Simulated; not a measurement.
# Ge2Mn6C2, PBE: a self-consistent calculation at fixed positions

Program: an electronic-structure code (development build), plane waves with its own PAW datasets. The cell is a slab in vacuum. It was generated, and needn't be a real material.

## Input

Lengths are in Å, energies in eV and positions fractional. Keys for the starting density, mixing and convergence are left out.

```yaml
crystal:
  lattice:
    - [5.491707, 0.0, 0.0]
    - [2.62327, 4.782649, 0.0]
    - [0.0, 0.0, 21.12622689]
  atoms:
    - { symbol: Ge, position: [0.641172, 0.58942, 0.46866822] }
    - { symbol: Ge, position: [0.959023, 0.995055, 0.58380101] }
    - { symbol: Mn, position: [0.117434, 0.578305, 0.46496293] }
    - { symbol: Mn, position: [0.081107, 0.118316, 0.48407469] }
    - { symbol: Mn, position: [0.479687, 0.977021, 0.5976565] }
    - { symbol: Mn, position: [0.408057, 0.541314, 0.55978893] }
    - { symbol: C, position: [0.950931, 0.978925, 0.4023435] }
    - { symbol: C, position: [0.308253, 0.304173, 0.52312858] }
    - { symbol: Mn, position: [0.560981, 0.126865, 0.47106292] }
    - { symbol: Mn, position: [0.93771, 0.528699, 0.56688188] }
kpoints:
  mp_grid: { grid: [4, 4, 1], shift: [0.0, 0.0, 0.0] }
magnetization:
  spin_polarized: false
scf:
  occupations: { method: methfessel_paxton, width: 0.1159 }
  lower_state_search: "off"
hamiltonian:
  pseudopotentials: { kind: paw }
  xc: pbe
efield:
  axis: 3
  dipole_correction: true
basis:
  ecutwfc: 420
```

## Result

- Free energy: -32472.0792 eV per cell, -3247.2079 eV per atom (its zero depends on the PAW datasets)
- Energy extrapolated to zero smearing: -32472.0815 eV per cell
- Valence electrons: 126
- k-points at the start of the run: 10
- Spin: not polarised

Electrons near each atom are the smooth valence density's integral over a sphere (radii in Å: Ge 1.40, Mn 1.40, C 1.06). The spheres may overlap, only waves up to 11 Å⁻¹ are summed, and the values aren't ionic charges.

| Atom | Electrons |
|---|---|
| Ge 1 | 12.97 |
| Ge 2 | 12.93 |
| Mn 3 | 14.91 |
| Mn 4 | 14.71 |
| Mn 5 | 14.16 |
| Mn 6 | 14.95 |
| C 7 | 3.21 |
| C 8 | 4.53 |
| Mn 9 | 15.04 |
| Mn 10 | 14.64 |

Long-wave Fourier components of the smooth valence density, as its integral over the cell times exp(-iG·r), in electrons:

| h k l | d, Å | Re | Im |
|---|---|---|---|
| 0 0 1 | 21.126 | -116 | 15.2 |
| 0 0 2 | 10.563 | 89.9 | -24.1 |
| 0 0 3 | 7.042 | -55.4 | 23.2 |
| 0 0 4 | 5.282 | 22.3 | -12.4 |
| 1 0 0 | 4.815 | 3.19 | -3.64 |
| 0 1 0 | 4.783 | -1.34 | -0.31 |
| 1 1 0 | 4.710 | -4.46 | 4.67 |
| 1 0 1 | 4.695 | -1.99 | 1.74 |
| 1 0 -1 | 4.695 | -4.20 | 5.94 |
| 0 1 1 | 4.665 | 0.85 | 4.48 |
| 0 1 -1 | 4.665 | 6.23 | -2.02 |
| 1 1 1 | 4.597 | 5.49 | -7.07 |
| 1 1 -1 | 4.597 | 2.33 | -1.48 |
| 1 0 2 | 4.381 | 0.75 | -1.61 |

This state isn't known to be the ground state.
